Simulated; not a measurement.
# Li2S2H2, r2SCAN: a self-consistent calculation at fixed positions

Program: an electronic-structure code (development build), plane waves with its own PAW datasets. The cell is disordered. It was generated, and needn't be a real material.

## Input

Lengths are in Å, energies in eV and positions fractional. Keys for the starting density, mixing and convergence are left out.

```yaml
crystal:
  lattice:
    - [4.145167, 1.089142, 0.095243]
    - [0.727338, 4.985059, 0.249989]
    - [-0.187596, -0.722884, 5.358861]
  atoms:
    - { symbol: Li, position: [0.156919, 0.661535, 0.267426] }
    - { symbol: Li, position: [0.842338, 0.242174, 0.026991] }
    - { symbol: S, position: [0.527223, 0.833416, 0.911391] }
    - { symbol: S, position: [0.376148, 0.111383, 0.484906] }
    - { symbol: H, position: [0.426033, 0.476365, 0.71231] }
    - { symbol: H, position: [0.03626, 0.721453, 0.698267] }
kpoints:
  mp_grid: { grid: [5, 4, 4], shift: [0.0, 0.0, 0.0] }
magnetization:
  spin_polarized: false
scf:
  occupations: { method: fermi_dirac }
  lower_state_search: "off"
hamiltonian:
  pseudopotentials: { kind: paw }
  xc: r2scan
basis:
  ecutwfc: 500
```

## Result

- Free energy: -2251.9414 eV per cell, -375.3236 eV per atom (its zero depends on the PAW datasets)
- Energy extrapolated to zero smearing: -2251.8996 eV per cell
- Valence electrons: 20
- k-points at the start of the run: 42
- Spin: not polarised

Electrons near each atom are the smooth valence density's integral over a sphere (radii in Å: Li 1.40, S 1.32, H 0.66). The spheres may overlap, only waves up to 11 Å⁻¹ are summed, and the values aren't ionic charges.

| Atom | Electrons |
|---|---|
| Li 1 | 2.30 |
| Li 2 | 2.29 |
| S 3 | 5.02 |
| S 4 | 5.00 |
| H 5 | 0.45 |
| H 6 | 0.46 |

Long-wave Fourier components of the smooth valence density, as its integral over the cell times exp(-iG·r), in electrons:

| h k l | d, Å | Re | Im |
|---|---|---|---|
| 0 0 1 | 5.389 | 0.77 | 0.95 |
| 0 1 0 | 4.628 | 3.50 | 1.29 |
| 1 0 0 | 3.944 | -3.99 | -2.46 |
| 1 1 0 | 3.827 | -2.79 | -1.13 |
| 0 1 -1 | 3.651 | 0.31 | 1.73 |
| 0 1 1 | 3.385 | -1.54 | 2.93 |
| 1 1 -1 | 3.236 | 0.97 | -1.95 |
| 1 0 -1 | 3.201 | 1.68 | 6.53 |
| 1 0 1 | 3.165 | -0.92 | 1.85 |
| 1 1 1 | 3.015 | 4.03 | -3.96 |
| 0 0 2 | 2.695 | 2.17 | 1.58 |
| 1 -1 0 | 2.551 | -3.52 | 0.55 |
| 1 2 0 | 2.457 | -3.90 | -2.56 |
| 0 1 -2 | 2.410 | 4.52 | -4.52 |

This state isn't known to be the ground state.
